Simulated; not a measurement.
# Se2NdRb, r2SCAN +U: a self-consistent calculation at fixed positions

Program: an electronic-structure code (development build), plane waves with its own PAW datasets. The cell is strained, with displaced atoms. It was generated, and needn't be a real material.

## Input

Lengths are in Å, energies in eV and positions fractional. Keys for the starting density, mixing and convergence are left out.

```yaml
crystal:
  lattice:
    - [2.099277, 3.640647, 0.053745]
    - [-2.19753, 3.697373, 0.02921]
    - [0.077529, -2.358595, 7.845682]
  atoms:
    - { symbol: Se, position: [0.254977, 0.207335, 0.692523] }
    - { symbol: Se, position: [0.816117, 0.762583, 0.313608] }
    - { symbol: Nd, position: [0.542546, 0.497664, 0.506783] }
    - { symbol: Rb, position: [0.018614, 0.994878, 0.021894] }
kpoints:
  mp_grid: { grid: [5, 5, 3], shift: [0.5, 0.5, 0.0] }
magnetization:
  spin_polarized: true
scf:
  occupations: { method: fermi_dirac }
hamiltonian:
  pseudopotentials: { kind: paw }
  xc: r2scan
  hubbard:
    projectors: all-electron-ortho-atomic
    sites: [{ species: Nd, l: f, u_eff: 3.86 }]
basis:
  ecutwfc: 500
```

## Result

- Free energy: -21587.0999 eV per cell, -5396.7750 eV per atom (its zero depends on the PAW datasets)
- Energy extrapolated to zero smearing: -21587.0999 eV per cell
- Valence electrons: 55
- k-points at the start of the run: 38
- Spin: collinear
- Total spin moment of the cell: about 3.0 μB

Electrons near each atom are the smooth valence density's integral over a sphere (radii in Å: Se 1.40, Nd 1.40, Rb 1.40). The spheres may overlap, only waves up to 11 Å⁻¹ are summed, and the values aren't ionic charges. The spin moments are the program's own, from other spheres that don't overlap.

| Atom | Electrons | Spin moment, μB |
|---|---|---|
| Se 1 | 15.20 | -0.03 |
| Se 2 | 15.21 | -0.03 |
| Nd 3 | 11.43 | 3.01 |
| Rb 4 | 7.47 | 0.00 |

Eigenvalues of the Hubbard occupation matrices (spin up; spin down):

- Nd 3 4f: 0.00 0.02 0.02 0.04 1.00 1.00 1.00; 0.00 0.00 0.00 0.01 0.01 0.01 0.02

Long-wave Fourier components of the smooth valence density, as its integral over the cell times exp(-iG·r), in electrons:

| h k l | d, Å | Re | Im |
|---|---|---|---|
| 0 0 1 | 7.871 | -15.7 | -0.33 |
| 0 0 2 | 3.936 | -4.70 | -1.51 |
| 0 1 0 | 3.705 | 1.43 | 0.47 |
| 1 0 0 | 3.632 | 2.06 | 0.47 |
| 1 1 -1 | 3.611 | -2.24 | 1.88 |
| 0 1 -1 | 3.573 | -10.9 | -1.41 |
| 1 1 0 | 3.525 | -9.90 | 0.53 |
| 1 0 -1 | 3.478 | -10.7 | 3.17 |
| 0 1 1 | 3.167 | 30.7 | 0.80 |
| 1 0 1 | 3.143 | 29.3 | -7.77 |
| 1 1 -2 | 3.084 | 31.4 | -2.18 |
| 0 1 -2 | 2.935 | 9.44 | 2.18 |
| 1 1 1 | 2.929 | 12.4 | -1.19 |
| 1 0 -2 | 2.865 | 9.08 | -0.38 |

This state isn't known to be the ground state. An open f shell has many self-consistent states, and a run often ends in a higher one.
